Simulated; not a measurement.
# Ba2Zn2P2Te2, a composed functional: a self-consistent calculation at fixed positions

Program: an electronic-structure code (development build), plane waves with its own PAW datasets. The cell is a known structure type with other elements put in, at an estimated volume. It was generated, and needn't be a real material.

## Input

Lengths are in Å, energies in eV and positions fractional. Keys for the starting density, mixing and convergence are left out.

```yaml
crystal:
  lattice:
    - [4.465376, 0.0, 0.0]
    - [0.0, 4.465376, 0.0]
    - [0.0, 0.0, 10.160618]
  atoms:
    - { symbol: Ba, position: [0.25, 0.25, 0.33177] }
    - { symbol: Ba, position: [0.75, 0.75, 0.66823] }
    - { symbol: Zn, position: [0.25, 0.75, 0.0] }
    - { symbol: Zn, position: [0.75, 0.25, 0.0] }
    - { symbol: P, position: [0.75, 0.75, 0.1491] }
    - { symbol: P, position: [0.25, 0.25, 0.8509] }
    - { symbol: Te, position: [0.25, 0.75, 0.5] }
    - { symbol: Te, position: [0.75, 0.25, 0.5] }
kpoints:
  mp_grid: { grid: [4, 4, 2], shift: [0.0, 0.0, 0.5] }
magnetization:
  spin_polarized: false
scf:
  occupations: { method: fermi_dirac }
  lower_state_search: "off"
hamiltonian:
  pseudopotentials: { kind: paw }
  xc: { exchange: r2scan, correlation: pbe }
basis:
  ecutwfc: 500
```

## Result

- Free energy: -34084.5920 eV per cell, -4260.5740 eV per atom (its zero depends on the PAW datasets)
- Energy extrapolated to zero smearing: -34084.5188 eV per cell
- Valence electrons: 86
- k-points at the start of the run: 6
- Spin: not polarised

Electrons near each atom are the smooth valence density's integral over a sphere (radii in Å: Ba 1.40, Zn 1.40, P 1.39, Te 1.40). The spheres may overlap, only waves up to 11 Å⁻¹ are summed, and the values aren't ionic charges.

| Atom | Electrons |
|---|---|
| Ba 1 | 7.69 |
| Ba 2 | 7.69 |
| Zn 3 | 10.96 |
| Zn 4 | 10.96 |
| P 5 | 4.29 |
| P 6 | 4.29 |
| Te 7 | 14.54 |
| Te 8 | 14.54 |

Long-wave Fourier components of the smooth valence density, as its integral over the cell times exp(-iG·r), in electrons:

| h k l | d, Å | Re | Im |
|---|---|---|---|
| 0 0 1 | 10.161 | -10.5 | 0.00 |
| 0 0 2 | 5.080 | 37.8 | 0.00 |
| 0 1 1 | 4.088 | -4.44 | 0.00 |
| 0 1 -1 | 4.088 | 4.44 | 0.00 |
| 1 0 1 | 4.088 | -4.44 | 0.00 |
| 1 0 -1 | 4.088 | 4.44 | 0.00 |
| 0 0 3 | 3.387 | 1.35 | 0.00 |
| 0 1 2 | 3.354 | 11.4 | 0.00 |
| 0 1 -2 | 3.354 | -11.4 | 0.00 |
| 1 0 2 | 3.354 | 11.4 | 0.00 |
| 1 0 -2 | 3.354 | -11.4 | 0.00 |
| 1 1 0 | 3.158 | 25.6 | 0.00 |
| 1 -1 0 | 3.158 | -25.6 | 0.00 |
| 1 1 1 | 3.015 | -0.88 | 0.00 |

This state isn't known to be the ground state.
